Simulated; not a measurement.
# Co4N2, a composed functional: a self-consistent calculation at fixed positions

Program: an electronic-structure code (development build), plane waves with its own PAW datasets. The cell is strained, with displaced atoms. It was generated, and needn't be a real material.

## Input

Lengths are in Å, energies in eV and positions fractional. Keys for the starting density, mixing and convergence are left out.

```yaml
crystal:
  lattice:
    - [2.819266, 0.000331, -0.000515]
    - [0.000535, 4.548938, 0.000612]
    - [-0.000784, 0.000577, 4.291676]
  atoms:
    - { symbol: Co, position: [0.060364, 0.295659, 0.286779], spin: 3.0 }
    - { symbol: Co, position: [0.499167, 0.198472, 0.725945], spin: 3.0 }
    - { symbol: Co, position: [0.001553, 0.695202, 0.760076], spin: 3.0 }
    - { symbol: Co, position: [0.477466, 0.836415, 0.227492], spin: 3.0 }
    - { symbol: "N", position: [0.989706, 0.00197, 0.004101], spin: 0.0 }
    - { symbol: "N", position: [0.535292, 0.46641, 0.462512], spin: 0.0 }
kpoints:
  mp_grid: { grid: [6, 4, 4], shift: [0.5, 0.5, 0.5] }
magnetization:
  spin_polarized: true
scf:
  occupations: { method: fermi_dirac }
hamiltonian:
  pseudopotentials: { kind: paw }
  xc:
    exchange: { pbe: { weight: 1.0, kappa: 0.538, mu: 0.1355 } }
    correlation: { pbe: { weight: 1.0, beta: 0.038 } }
basis:
  ecutwfc: 420
```

## Result

- Free energy: -21151.2941 eV per cell, -3525.2157 eV per atom (its zero depends on the PAW datasets)
- Energy extrapolated to zero smearing: -21151.1956 eV per cell
- Valence electrons: 78
- k-points at the start of the run: 48
- Spin: collinear
- Total spin moment of the cell: about 0.6 μB

Electrons near each atom are the smooth valence density's integral over a sphere (radii in Å: Co 1.39, N 1.02). The spheres may overlap, only waves up to 11 Å⁻¹ are summed, and the values aren't ionic charges. The spin moments are the program's own, from other spheres that don't overlap.

| Atom | Electrons | Spin moment, μB |
|---|---|---|
| Co 1 | 18.20 | -0.04 |
| Co 2 | 17.78 | 0.16 |
| Co 3 | 17.30 | 0.46 |
| Co 4 | 17.58 | -0.04 |
| N 5 | 5.25 | -0.01 |
| N 6 | 5.35 | 0.00 |

Long-wave Fourier components of the smooth valence density, as its integral over the cell times exp(-iG·r), in electrons:

| h k l | d, Å | Re | Im |
|---|---|---|---|
| 0 1 0 | 4.549 | 3.26 | -2.52 |
| 0 0 1 | 4.292 | -2.44 | -0.69 |
| 0 1 1 | 3.122 | 6.05 | 5.06 |
| 0 1 -1 | 3.121 | 8.65 | 10.3 |
| 1 0 0 | 2.819 | -0.69 | -5.55 |
| 1 1 0 | 2.397 | -12.9 | 2.12 |
| 1 -1 0 | 2.396 | -8.10 | -2.20 |
| 1 0 -1 | 2.357 | 8.74 | -1.12 |
| 1 0 1 | 2.356 | -1.61 | 1.79 |
| 0 2 0 | 2.275 | -25.8 | 3.03 |
| 0 0 2 | 2.146 | -34.2 | 0.86 |
| 1 1 -1 | 2.093 | 36.6 | -3.06 |
| 1 -1 -1 | 2.092 | -36.3 | 2.41 |
| 1 1 1 | 2.092 | -34.2 | 2.70 |

This state isn't known to be the ground state.
